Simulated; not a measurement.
# CaMgC2O6, PBE: a self-consistent calculation at fixed positions

Program: an electronic-structure code (development build), plane waves with its own PAW datasets. The cell matches entry 9001007 of the Crystallography Open Database, at 0.981 times its volume per atom.

## Input

Lengths are in Å, energies in eV and positions fractional. Keys for the starting density, mixing and convergence are left out.

```yaml
crystal:
  lattice:
    - [2.395669, 4.149413, 0.0]
    - [-2.395669, 4.149413, 0.0]
    - [0.0, -2.766275, 5.373714]
  atoms:
    - { symbol: Ca, position: [0.0, 0.0, 0.0] }
    - { symbol: Mg, position: [0.5, 0.5, 0.5] }
    - { symbol: C, position: [0.24328, 0.24328, 0.72984] }
    - { symbol: C, position: [0.75672, 0.75672, 0.27016] }
    - { symbol: O, position: [0.489, 0.9622, 0.7329] }
    - { symbol: O, position: [0.2817, 0.489, 0.7329] }
    - { symbol: O, position: [0.9622, 0.2817, 0.7329] }
    - { symbol: O, position: [0.511, 0.0378, 0.2671] }
    - { symbol: O, position: [0.7183, 0.511, 0.2671] }
    - { symbol: O, position: [0.0378, 0.7183, 0.2671] }
kpoints:
  mp_grid: { grid: [5, 5, 4], shift: [0.0, 0.0, 0.5] }
magnetization:
  spin_polarized: false
scf:
  occupations: { method: fermi_dirac }
  lower_state_search: "off"
hamiltonian:
  pseudopotentials: { kind: paw }
  xc: pbe
basis:
  ecutwfc: 420
```

## Result

- Free energy: -7653.8090 eV per cell, -765.3809 eV per atom (its zero depends on the PAW datasets)
- Energy extrapolated to zero smearing: -7653.8090 eV per cell
- Valence electrons: 64
- k-points at the start of the run: 50
- Spin: not polarised

Electrons near each atom are the smooth valence density's integral over a sphere (radii in Å: Ca 1.40, Mg 1.40, C 1.06, O 0.95). The spheres may overlap, only waves up to 11 Å⁻¹ are summed, and the values aren't ionic charges.

| Atom | Electrons |
|---|---|
| Ca 1 | 8.49 |
| Mg 2 | 9.52 |
| C 3 | 6.15 |
| C 4 | 6.15 |
| O 5 | 6.02 |
| O 6 | 6.02 |
| O 7 | 6.02 |
| O 8 | 6.02 |
| O 9 | 6.02 |
| O 10 | 6.02 |

Long-wave Fourier components of the smooth valence density, as its integral over the cell times exp(-iG·r), in electrons:

| h k l | d, Å | Re | Im |
|---|---|---|---|
| 0 0 1 | 5.374 | -5.07 | 0.00 |
| 1 0 0 | 4.018 | -3.11 | 0.00 |
| 1 1 -1 | 4.018 | -3.11 | 0.00 |
| 0 1 0 | 4.018 | -3.11 | 0.00 |
| 1 0 -1 | 3.689 | 1.56 | 0.00 |
| 1 1 0 | 3.689 | 1.56 | 0.00 |
| 0 1 -1 | 3.689 | 1.56 | 0.00 |
| 1 0 1 | 2.891 | 23.5 | 0.00 |
| 0 1 1 | 2.891 | 23.5 | 0.00 |
| 1 1 -2 | 2.891 | 23.5 | 0.00 |
| 0 0 2 | 2.687 | -16.1 | 0.00 |
| 0 1 -2 | 2.546 | 2.06 | 0.00 |
| 1 0 -2 | 2.546 | 2.06 | 0.00 |
| 1 1 1 | 2.546 | 2.06 | 0.00 |

This state isn't known to be the ground state.
